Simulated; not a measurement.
# Ba2Au2Sb, PBE: a self-consistent calculation at fixed positions

Program: an electronic-structure code (development build), plane waves with its own PAW datasets. The cell is a crystal's, with a point defect. It was generated, and needn't be a real material.

## Input

Lengths are in Å, energies in eV and positions fractional. Keys for the starting density, mixing and convergence are left out.

```yaml
crystal:
  lattice:
    - [2.320439, 3.98373, 0.032112]
    - [-2.432056, 4.048172, 0.017927]
    - [0.027819, 0.056656, 9.536879]
  atoms:
    - { symbol: Ba, position: [0.007176, 0.988783, 0.986543] }
    - { symbol: Ba, position: [0.976831, 0.013115, 0.502373] }
    - { symbol: Au, position: [0.325481, 0.339272, 0.244904] }
    - { symbol: Au, position: [0.643114, 0.658369, 0.752865] }
    - { symbol: Sb, position: [0.672835, 0.697606, 0.250419] }
kpoints:
  mp_grid: { grid: [5, 4, 2], shift: [0.0, 0.5, 0.0] }
magnetization:
  spin_polarized: false
scf:
  occupations: { method: fermi_dirac }
  lower_state_search: "off"
hamiltonian:
  pseudopotentials: { kind: paw }
  xc: pbe
basis:
  ecutwfc: 420
```

## Result

- Free energy: -44685.9451 eV per cell, -8937.1890 eV per atom (its zero depends on the PAW datasets)
- Energy extrapolated to zero smearing: -44685.8791 eV per cell
- Valence electrons: 73
- k-points at the start of the run: 20
- Spin: not polarised

Electrons near each atom are the smooth valence density's integral over a sphere (radii in Å: Ba 1.40, Au 1.40, Sb 1.40). The spheres may overlap, only waves up to 11 Å⁻¹ are summed, and the values aren't ionic charges.

| Atom | Electrons |
|---|---|
| Ba 1 | 7.33 |
| Ba 2 | 7.33 |
| Au 3 | 17.92 |
| Au 4 | 17.75 |
| Sb 5 | 13.23 |

Long-wave Fourier components of the smooth valence density, as its integral over the cell times exp(-iG·r), in electrons:

| h k l | d, Å | Re | Im |
|---|---|---|---|
| 0 0 1 | 9.536 | 0.84 | -13.2 |
| 0 0 2 | 4.768 | -30.9 | 0.49 |
| 0 1 0 | 4.139 | -8.69 | 10.4 |
| 1 0 0 | 4.040 | -10.4 | 8.74 |
| 1 1 0 | 4.015 | -9.10 | -8.81 |
| 0 1 1 | 3.798 | -13.9 | 4.20 |
| 0 1 -1 | 3.796 | 13.1 | -3.11 |
| 1 0 1 | 3.736 | -14.1 | 1.87 |
| 1 1 1 | 3.716 | 17.0 | 10.2 |
| 1 0 -1 | 3.705 | 13.4 | -4.09 |
| 1 1 -1 | 3.684 | -17.5 | -10.2 |
| 0 0 3 | 3.179 | -1.88 | 10.0 |
| 0 1 2 | 3.127 | 22.2 | -7.95 |
| 0 1 -2 | 3.124 | 24.4 | -9.25 |

This state isn't known to be the ground state.
